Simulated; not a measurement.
# N8Cu8, PBE: a self-consistent calculation at fixed positions

Program: an electronic-structure code (development build), plane waves with its own PAW datasets. The cell is a known structure type with other elements put in, then strained and with its atoms displaced. It was generated, and needn't be a real material.

## Input

Lengths are in Å, energies in eV and positions fractional. Keys for the starting density, mixing and convergence are left out.

```yaml
crystal:
  lattice:
    - [10.768011, -0.095498, -0.17136]
    - [-0.028397, 3.181714, -0.016727]
    - [-0.081334, -0.0267, 5.10011]
  atoms:
    - { symbol: "N", position: [0.46805, 0.237529, 0.77939] }
    - { symbol: "N", position: [0.022041, 0.763208, 0.280154] }
    - { symbol: "N", position: [0.96603, 0.279446, 0.75825] }
    - { symbol: "N", position: [0.528507, 0.825733, 0.229287] }
    - { symbol: "N", position: [0.302171, 0.272797, 0.204319] }
    - { symbol: "N", position: [0.218002, 0.757903, 0.736159] }
    - { symbol: "N", position: [0.78651, 0.228727, 0.229824] }
    - { symbol: "N", position: [0.703521, 0.751646, 0.767931] }
    - { symbol: Cu, position: [0.136469, 0.24124, 0.490234] }
    - { symbol: Cu, position: [0.362305, 0.797362, 0.017481] }
    - { symbol: Cu, position: [0.63621, 0.217083, 0.995039] }
    - { symbol: Cu, position: [0.87797, 0.719461, 0.497628] }
    - { symbol: Cu, position: [0.442038, 0.244925, 0.349908] }
    - { symbol: Cu, position: [0.05114, 0.687937, 0.875832] }
    - { symbol: Cu, position: [0.946023, 0.233948, 0.121198] }
    - { symbol: Cu, position: [0.548101, 0.738186, 0.588842] }
kpoints:
  mp_grid: { grid: [2, 6, 4], shift: [0.5, 0.0, 0.0] }
magnetization:
  spin_polarized: false
scf:
  occupations: { method: fermi_dirac }
  lower_state_search: "off"
hamiltonian:
  pseudopotentials: { kind: paw }
  xc: pbe
basis:
  ecutwfc: 420
```

## Result

- Free energy: -56050.8127 eV per cell, -3503.1758 eV per atom (its zero depends on the PAW datasets)
- Energy extrapolated to zero smearing: -56050.6009 eV per cell
- Valence electrons: 192
- k-points at the start of the run: 24
- Spin: not polarised

Electrons near each atom are the smooth valence density's integral over a sphere (radii in Å: N 1.02, Cu 1.40). The spheres may overlap, only waves up to 11 Å⁻¹ are summed, and the values aren't ionic charges.

| Atom | Electrons |
|---|---|
| N 1 | 4.64 |
| N 2 | 4.80 |
| N 3 | 4.94 |
| N 4 | 4.92 |
| N 5 | 4.87 |
| N 6 | 4.54 |
| N 7 | 4.60 |
| N 8 | 4.55 |
| Cu 9 | 18.43 |
| Cu 10 | 19.12 |
| Cu 11 | 18.87 |
| Cu 12 | 18.68 |
| Cu 13 | 20.21 |
| Cu 14 | 19.74 |
| Cu 15 | 19.88 |
| Cu 16 | 19.51 |

Long-wave Fourier components of the smooth valence density, as its integral over the cell times exp(-iG·r), in electrons:

| h k l | d, Å | Re | Im |
|---|---|---|---|
| 1 0 0 | 10.763 | 0.49 | -1.76 |
| 2 0 0 | 5.381 | 48.3 | 3.55 |
| 0 0 1 | 5.098 | 2.53 | -6.93 |
| 1 0 -1 | 4.665 | 0.20 | -3.64 |
| 1 0 1 | 4.551 | -3.41 | 5.32 |
| 2 0 -1 | 3.761 | -34.1 | 5.25 |
| 2 0 1 | 3.643 | 26.1 | 0.24 |
| 3 0 0 | 3.587 | 4.78 | 2.89 |
| 0 1 0 | 3.181 | 2.29 | -1.91 |
| 1 -1 0 | 3.066 | -11.4 | -1.35 |
| 1 1 0 | 3.036 | -11.3 | -0.56 |
| 3 0 -1 | 2.979 | 70.4 | -5.34 |
| 3 0 1 | 2.891 | 65.3 | -3.21 |
| 2 -1 0 | 2.760 | 6.19 | -0.82 |

This state isn't known to be the ground state.
